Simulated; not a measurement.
# LiFeO2, PBE: a self-consistent calculation at fixed positions

Program: an electronic-structure code (development build), plane waves with its own PAW datasets. The cell is a known structure type with other elements put in, at an estimated volume. It was generated, and needn't be a real material.

## Input

Lengths are in Å, energies in eV and positions fractional. Keys for the starting density, mixing and convergence are left out.

```yaml
crystal:
  lattice:
    - [1.370716, 2.37415, 0.0]
    - [-1.370716, 2.37415, 0.0]
    - [0.0, -1.582763, 4.639055]
  atoms:
    - { symbol: Li, position: [0.0, 0.0, 0.0] }
    - { symbol: Fe, position: [0.5, 0.5, 0.5] }
    - { symbol: O, position: [0.2375, 0.2375, 0.7125] }
    - { symbol: O, position: [0.7625, 0.7625, 0.2875] }
kpoints:
  mp_grid: { grid: [8, 8, 4], shift: [0.5, 0.5, 0.5] }
magnetization:
  spin_polarized: false
scf:
  occupations: { method: fermi_dirac, width: 0.1147 }
  lower_state_search: "off"
hamiltonian:
  pseudopotentials: { kind: paw }
  xc: pbe
basis:
  ecutwfc: 420
```

## Result

- Free energy: -5820.9193 eV per cell, -1455.2298 eV per atom (its zero depends on the PAW datasets)
- Energy extrapolated to zero smearing: -5820.8180 eV per cell
- Valence electrons: 31
- k-points at the start of the run: 72
- Spin: not polarised

Electrons near each atom are the smooth valence density's integral over a sphere (radii in Å: Li 1.40, Fe 1.40, O 0.95). The spheres may overlap, only waves up to 11 Å⁻¹ are summed, and the values aren't ionic charges.

| Atom | Electrons |
|---|---|
| Li 1 | 3.62 |
| Fe 2 | 17.76 |
| O 3 | 5.84 |
| O 4 | 5.84 |

Long-wave Fourier components of the smooth valence density, as its integral over the cell times exp(-iG·r), in electrons:

| h k l | d, Å | Re | Im |
|---|---|---|---|
| 0 0 1 | 4.639 | -13.7 | 0.00 |
| 1 1 -1 | 2.340 | -7.47 | 0.00 |
| 0 1 0 | 2.340 | -7.47 | 0.00 |
| 1 0 0 | 2.340 | -7.47 | 0.00 |
| 0 0 2 | 2.320 | 4.74 | 0.00 |
| 0 1 -1 | 2.247 | 4.02 | 0.00 |
| 1 0 -1 | 2.247 | 4.02 | 0.00 |
| 1 1 0 | 2.247 | 4.02 | 0.00 |
| 1 1 -2 | 1.961 | 15.3 | 0.00 |
| 0 1 1 | 1.961 | 15.3 | 0.00 |
| 1 0 1 | 1.961 | 15.3 | 0.00 |
| 0 1 -2 | 1.806 | -4.21 | 0.00 |
| 1 0 -2 | 1.806 | -4.21 | 0.00 |
| 1 1 1 | 1.806 | -4.21 | 0.00 |

This state isn't known to be the ground state.
